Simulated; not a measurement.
# Rb2Pa2F12, LDA: a self-consistent calculation at fixed positions

Program: an electronic-structure code (development build), plane waves with its own PAW datasets. The cell matches entry 1008938 of the Crystallography Open Database, at 1.023 times its volume per atom.

## Input

Lengths are in Å, energies in eV and positions fractional. Keys for the starting density, mixing and convergence are left out.

```yaml
crystal:
  lattice:
    - [4.054842, 6.058357, 0.0]
    - [4.054842, -6.058357, 0.0]
    - [0.0, 0.0, -5.9055]
  atoms:
    - { symbol: Rb, position: [0.25, 0.75, 0.5468] }
    - { symbol: Rb, position: [0.75, 0.25, 0.4532] }
    - { symbol: Pa, position: [0.5, 0.0, 0.0] }
    - { symbol: Pa, position: [0.0, 0.5, 0.0] }
    - { symbol: F, position: [0.4294, 0.5706, 0.8541] }
    - { symbol: F, position: [0.0706, 0.9294, 0.8541] }
    - { symbol: F, position: [0.5706, 0.4294, 0.1459] }
    - { symbol: F, position: [0.9294, 0.0706, 0.1459] }
    - { symbol: F, position: [0.6855, 0.9263, 0.7524] }
    - { symbol: F, position: [0.8145, 0.5737, 0.7524] }
    - { symbol: F, position: [0.9263, 0.6855, 0.2476] }
    - { symbol: F, position: [0.5737, 0.8145, 0.2476] }
    - { symbol: F, position: [0.3145, 0.0737, 0.2476] }
    - { symbol: F, position: [0.1855, 0.4263, 0.2476] }
    - { symbol: F, position: [0.0737, 0.3145, 0.7524] }
    - { symbol: F, position: [0.4263, 0.1855, 0.7524] }
kpoints:
  mp_grid: { grid: [3, 3, 3], shift: [0.5, 0.5, 0.0] }
magnetization:
  spin_polarized: false
scf:
  occupations: { method: gaussian, width: 0.0285 }
  lower_state_search: "off"
hamiltonian:
  pseudopotentials: { kind: paw }
  xc: lda
basis:
  ecutwfc: 420
```

## Result

- Free energy: -42430.4781 eV per cell, -2651.9049 eV per atom (its zero depends on the PAW datasets)
- Energy extrapolated to zero smearing: -42430.4781 eV per cell
- Valence electrons: 128
- k-points at the start of the run: 8
- Spin: not polarised

Electrons near each atom are the smooth valence density's integral over a sphere (radii in Å: Rb 1.40, Pa 1.40, F 0.96). The spheres may overlap, only waves up to 11 Å⁻¹ are summed, and the values aren't ionic charges.

| Atom | Electrons |
|---|---|
| Rb 1 | 7.48 |
| Rb 2 | 7.48 |
| Pa 3 | 9.60 |
| Pa 4 | 9.60 |
| F 5 | 6.50 |
| F 6 | 6.50 |
| F 7 | 6.50 |
| F 8 | 6.50 |
| F 9 | 6.60 |
| F 10 | 6.60 |
| F 11 | 6.60 |
| F 12 | 6.60 |
| F 13 | 6.60 |
| F 14 | 6.60 |
| F 15 | 6.60 |
| F 16 | 6.60 |

Long-wave Fourier components of the smooth valence density, as the integral over the cell of the density times exp(-iG·r), in electrons:

| h k l | d, Å | Re | Im |
|---|---|---|---|
| 1 -1 0 | 6.058 | -12.5 | 0.00 |
| 0 0 1 | 5.905 | 22.2 | 0.00 |
| 0 1 1 | 4.442 | -0.33 | 0.00 |
| 0 1 -1 | 4.442 | 0.33 | 0.00 |
| 1 0 1 | 4.442 | 0.33 | 0.00 |
| 1 0 -1 | 4.442 | -0.33 | 0.00 |
| 1 -1 1 | 4.229 | 6.45 | 0.00 |
| 1 -1 -1 | 4.229 | 6.45 | 0.00 |
| 1 1 0 | 4.055 | -15.3 | 0.00 |
| 0 2 0 | 3.370 | 14.4 | 0.00 |
| 2 0 0 | 3.370 | 14.4 | 0.00 |
| 1 1 1 | 3.343 | -6.66 | 0.00 |
| 1 1 -1 | 3.343 | -6.66 | 0.00 |
| 1 -2 1 | 3.083 | 3.11 | 0.00 |

This state isn't known to be the ground state.
